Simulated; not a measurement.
# Te4ErZr, LDA: a self-consistent calculation at fixed positions

Program: an electronic-structure code (development build), plane waves with its own PAW datasets. The cell is a known structure type with other elements put in, at an estimated volume. It was generated, and needn't be a real material.

## Input

Lengths are in Å, energies in eV and positions fractional. Keys for the starting density, mixing and convergence are left out.

```yaml
crystal:
  lattice:
    - [6.612077, 0.0, 0.0]
    - [0.0, 3.977002, 0.0]
    - [0.0, 0.0, 6.720472]
  atoms:
    - { symbol: Te, position: [0.25, 0.0, 0.33] }
    - { symbol: Te, position: [0.75, 0.0, 0.67] }
    - { symbol: Er, position: [0.0, 0.0, 0.0] }
    - { symbol: Te, position: [0.25, 0.5, 0.83] }
    - { symbol: Te, position: [0.75, 0.5, 0.17] }
    - { symbol: Zr, position: [0.0, 0.5, 0.5] }
kpoints:
  mp_grid: { grid: [3, 5, 3], shift: [0.0, 0.5, 0.0] }
magnetization:
  spin_polarized: false
scf:
  occupations: { method: fermi_dirac }
  lower_state_search: "off"
hamiltonian:
  pseudopotentials: { kind: paw }
  xc: lda
basis:
  ecutwfc: 420
```

## Result

- Free energy: -43252.9833 eV per cell, -7208.8305 eV per atom (its zero depends on the PAW datasets)
- Energy extrapolated to zero smearing: -43252.7089 eV per cell
- Valence electrons: 98
- k-points at the start of the run: 15
- Spin: not polarised

Electrons near each atom are the smooth valence density's integral over a sphere (radii in Å: Te 1.40, Er 1.40, Zr 1.40). The spheres may overlap, only waves up to 11 Å⁻¹ are summed, and the values aren't ionic charges.

| Atom | Electrons |
|---|---|
| Te 1 | 14.24 |
| Te 2 | 14.24 |
| Er 3 | 20.35 |
| Te 4 | 14.24 |
| Te 5 | 14.24 |
| Zr 6 | 10.13 |

Long-wave Fourier components of the smooth valence density, as its integral over the cell times exp(-iG·r), in electrons:

| h k l | d, Å | Re | Im |
|---|---|---|---|
| 0 0 1 | 6.721 | 9.75 | 0.00 |
| 1 0 0 | 6.612 | 29.8 | 0.00 |
| 1 0 1 | 4.713 | 9.50 | 0.00 |
| 1 0 -1 | 4.713 | 9.46 | 0.00 |
| 0 1 0 | 3.977 | 9.24 | 0.00 |
| 0 1 1 | 3.423 | 2.36 | 0.00 |
| 0 1 -1 | 3.423 | 2.36 | 0.00 |
| 1 1 0 | 3.408 | 8.95 | 0.00 |
| 1 -1 0 | 3.408 | 8.95 | 0.00 |
| 0 0 2 | 3.360 | 0.10 | 0.00 |
| 2 0 0 | 3.306 | -18.7 | 0.00 |
| 1 1 1 | 3.039 | -12.8 | 0.00 |
| 1 1 -1 | 3.039 | 53.9 | 0.00 |
| 1 -1 1 | 3.039 | -12.8 | 0.00 |

This state isn't known to be the ground state.
